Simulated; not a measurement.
# Cd2H4O4, LDA: a self-consistent calculation at fixed positions

Program: an electronic-structure code (development build), plane waves with its own PAW datasets. The cell is a slab in vacuum. It was generated, and needn't be a real material.

## Input

Lengths are in Å, energies in eV and positions fractional. Keys for the starting density, mixing and convergence are left out.

```yaml
crystal:
  lattice:
    - [6.192795, 0.0, 0.0]
    - [0.978855, 3.352254, 0.0]
    - [0.0, 0.0, 18.65117585]
  atoms:
    - { symbol: Cd, position: [0.705131, 0.713341, 0.59999357] }
    - { symbol: Cd, position: [0.775693, 0.133928, 0.40780869] }
    - { symbol: H, position: [0.994915, 0.047235, 0.55134892] }
    - { symbol: H, position: [0.490847, 0.770012, 0.46485752] }
    - { symbol: H, position: [0.249687, 0.729842, 0.50561866] }
    - { symbol: O, position: [0.05479, 0.454918, 0.40000643] }
    - { symbol: O, position: [0.848745, 0.112995, 0.53133003] }
    - { symbol: O, position: [0.523208, 0.73809, 0.41397991] }
    - { symbol: H, position: [0.304188, 0.158207, 0.54792348] }
    - { symbol: O, position: [0.325567, 0.824707, 0.55572311] }
kpoints:
  mp_grid: { grid: [3, 5, 1], shift: [0.5, 0.5, 0.0] }
magnetization:
  spin_polarized: false
scf:
  occupations: { method: fermi_dirac }
hamiltonian:
  pseudopotentials: { kind: paw }
  xc: lda
basis:
  ecutwfc: 420
```

## Result

- Free energy: -18512.3204 eV per cell, -1851.2320 eV per atom (its zero depends on the PAW datasets)
- Energy extrapolated to zero smearing: -18512.2207 eV per cell
- Valence electrons: 68
- k-points at the start of the run: 8
- Spin: not polarised

Electrons near each atom are the smooth valence density's integral over a sphere (radii in Å: Cd 1.40, H 0.66, O 0.95). The spheres may overlap, only waves up to 11 Å⁻¹ are summed, and the values aren't ionic charges.

| Atom | Electrons |
|---|---|
| Cd 1 | 18.59 |
| Cd 2 | 18.58 |
| H 3 | 1.11 |
| H 4 | 1.06 |
| H 5 | 0.68 |
| O 6 | 5.26 |
| O 7 | 5.76 |
| O 8 | 5.69 |
| H 9 | 0.68 |
| O 10 | 5.70 |

Long-wave Fourier components of the smooth valence density, as its integral over the cell times exp(-iG·r), in electrons:

| h k l | d, Å | Re | Im |
|---|---|---|---|
| 0 0 1 | 18.651 | -57.7 | -2.27 |
| 0 0 2 | 9.326 | 31.1 | 3.51 |
| 0 0 3 | 6.217 | 0.72 | -2.89 |
| 1 0 0 | 5.945 | -1.87 | 31.4 |
| 1 0 1 | 5.664 | 1.24 | -30.1 |
| 1 0 -1 | 5.664 | 1.76 | -21.0 |
| 1 0 2 | 5.013 | -0.91 | 17.6 |
| 1 0 -2 | 5.013 | -0.11 | 3.97 |
| 0 0 4 | 4.663 | -25.8 | 0.23 |
| 1 0 3 | 4.296 | 1.26 | 0.71 |
| 1 0 -3 | 4.296 | -2.95 | 12.3 |
| 0 0 5 | 3.730 | 36.8 | 3.86 |
| 1 0 4 | 3.669 | -1.84 | -17.3 |
| 1 0 -4 | 3.669 | 6.26 | -21.5 |

This state isn't known to be the ground state.
